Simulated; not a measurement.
# Cl4Ga2, r2SCAN: a self-consistent calculation at fixed positions

Program: an electronic-structure code (development build), plane waves with its own PAW datasets. The cell is a known structure type with other elements put in, then strained and with its atoms displaced. It was generated, and needn't be a real material.

## Input

Lengths are in Å, energies in eV and positions fractional. Keys for the starting density, mixing and convergence are left out.

```yaml
crystal:
  lattice:
    - [0.003049, 0.093918, 5.454049]
    - [5.591661, -0.069759, 0.003083]
    - [2.729583, 5.028145, -2.637377]
  atoms:
    - { symbol: Cl, position: [0.138841, 0.103138, 0.264051] }
    - { symbol: Cl, position: [0.87317, 0.887146, 0.774722] }
    - { symbol: Cl, position: [0.39982, 0.293583, 0.805842] }
    - { symbol: Cl, position: [0.618734, 0.671953, 0.241228] }
    - { symbol: Ga, position: [0.264801, 0.953939, 0.017583] }
    - { symbol: Ga, position: [0.763568, 0.020299, 0.023452] }
kpoints:
  mp_grid: { grid: [4, 4, 4], shift: [0.0, 0.0, 0.5] }
magnetization:
  spin_polarized: false
scf:
  occupations: { method: gaussian, width: 0.073 }
  lower_state_search: "off"
hamiltonian:
  pseudopotentials: { kind: paw }
  xc: r2scan
basis:
  ecutwfc: 500
```

## Result

- Free energy: -11915.2996 eV per cell, -1985.8833 eV per atom (its zero depends on the PAW datasets)
- Energy extrapolated to zero smearing: -11915.2900 eV per cell
- Valence electrons: 54
- k-points at the start of the run: 32
- Spin: not polarised

Electrons near each atom are the smooth valence density's integral over a sphere (radii in Å: Cl 1.28, Ga 1.40). The spheres may overlap, only waves up to 11 Å⁻¹ are summed, and the values aren't ionic charges.

| Atom | Electrons |
|---|---|
| Cl 1 | 6.31 |
| Cl 2 | 6.32 |
| Cl 3 | 6.48 |
| Cl 4 | 6.45 |
| Ga 5 | 12.85 |
| Ga 6 | 12.80 |

Long-wave Fourier components of the smooth valence density, as its integral over the cell times exp(-iG·r), in electrons:

| h k l | d, Å | Re | Im |
|---|---|---|---|
| 0 0 1 | 5.106 | 24.5 | -3.26 |
| 0 1 0 | 4.957 | 25.9 | 1.58 |
| 1 0 0 | 4.880 | -1.06 | 0.20 |
| 0 1 1 | 4.853 | 23.7 | -0.78 |
| 1 0 -1 | 4.742 | -0.51 | -0.08 |
| 1 1 0 | 3.906 | 1.89 | -0.20 |
| 1 -1 -1 | 3.900 | -5.58 | 0.31 |
| 1 -1 0 | 3.164 | 10.0 | -0.94 |
| 1 1 1 | 3.113 | -10.5 | 1.08 |
| 1 1 -1 | 3.092 | 16.8 | 2.50 |
| 1 -1 -2 | 3.038 | -18.3 | -2.55 |
| 0 1 -1 | 2.941 | 15.1 | 2.65 |
| 1 0 1 | 2.933 | -1.48 | 0.05 |
| 0 1 2 | 2.876 | 16.2 | -2.76 |

This state isn't known to be the ground state.
